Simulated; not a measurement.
# Li4S2, PBEsol: a self-consistent calculation at fixed positions

Program: an electronic-structure code (development build), plane waves with its own PAW datasets. The cell is strained, with displaced atoms. It was generated, and needn't be a real material.

## Input

Lengths are in Å, energies in eV and positions fractional. Keys for the starting density, mixing and convergence are left out.

```yaml
crystal:
  lattice:
    - [-2.795455, 0.021596, 2.78306]
    - [2.785913, 0.003626, 2.773518]
    - [-0.01797, 5.433738, 0.025221]
  atoms:
    - { symbol: Li, position: [0.056692, 0.561332, 0.239222] }
    - { symbol: Li, position: [0.477303, 0.010081, 0.720405] }
    - { symbol: Li, position: [0.017342, 0.528065, 0.795592] }
    - { symbol: Li, position: [0.531828, 0.970294, 0.261468] }
    - { symbol: S, position: [0.976122, 0.92146, 0.017193] }
    - { symbol: S, position: [0.531353, 0.485863, 0.485804] }
kpoints:
  mp_grid: { grid: [5, 5, 4], shift: [0.0, 0.5, 0.5] }
magnetization:
  spin_polarized: false
scf:
  occupations: { method: methfessel_paxton, width: 0.0814 }
  lower_state_search: "off"
hamiltonian:
  pseudopotentials: { kind: paw }
  xc: pbesol
basis:
  ecutwfc: 420
```

## Result

- Free energy: -2588.3505 eV per cell, -431.3918 eV per atom (its zero depends on the PAW datasets)
- Energy extrapolated to zero smearing: -2588.3505 eV per cell
- Valence electrons: 24
- k-points at the start of the run: 50
- Spin: not polarised

Electrons near each atom are the smooth valence density's integral over a sphere (radii in Å: Li 1.40, S 1.32). The spheres may overlap, only waves up to 11 Å⁻¹ are summed, and the values aren't ionic charges.

| Atom | Electrons |
|---|---|
| Li 1 | 3.64 |
| Li 2 | 2.99 |
| Li 3 | 3.31 |
| Li 4 | 3.30 |
| S 5 | 5.57 |
| S 6 | 5.44 |

Long-wave Fourier components of the smooth valence density, as its integral over the cell times exp(-iG·r), in electrons:

| h k l | d, Å | Re | Im |
|---|---|---|---|
| 0 0 1 | 5.434 | 0.23 | -1.12 |
| 1 0 0 | 3.944 | -0.02 | 0.50 |
| 0 1 0 | 3.931 | -0.30 | 3.02 |
| 1 0 1 | 3.209 | 7.41 | -0.22 |
| 0 1 1 | 3.188 | 5.46 | 1.83 |
| 0 1 -1 | 3.182 | 3.41 | 1.96 |
| 1 0 -1 | 3.175 | 6.74 | -0.19 |
| 1 -1 0 | 2.791 | -2.54 | -1.36 |
| 1 1 0 | 2.778 | -2.44 | 2.81 |
| 0 0 2 | 2.717 | -2.29 | 0.24 |
| 1 -1 1 | 2.489 | 0.72 | -0.53 |
| 1 1 1 | 2.483 | 0.51 | 0.94 |
| 1 -1 -1 | 2.476 | -1.14 | 0.11 |
| 1 1 -1 | 2.465 | -1.37 | 2.07 |

This state isn't known to be the ground state.
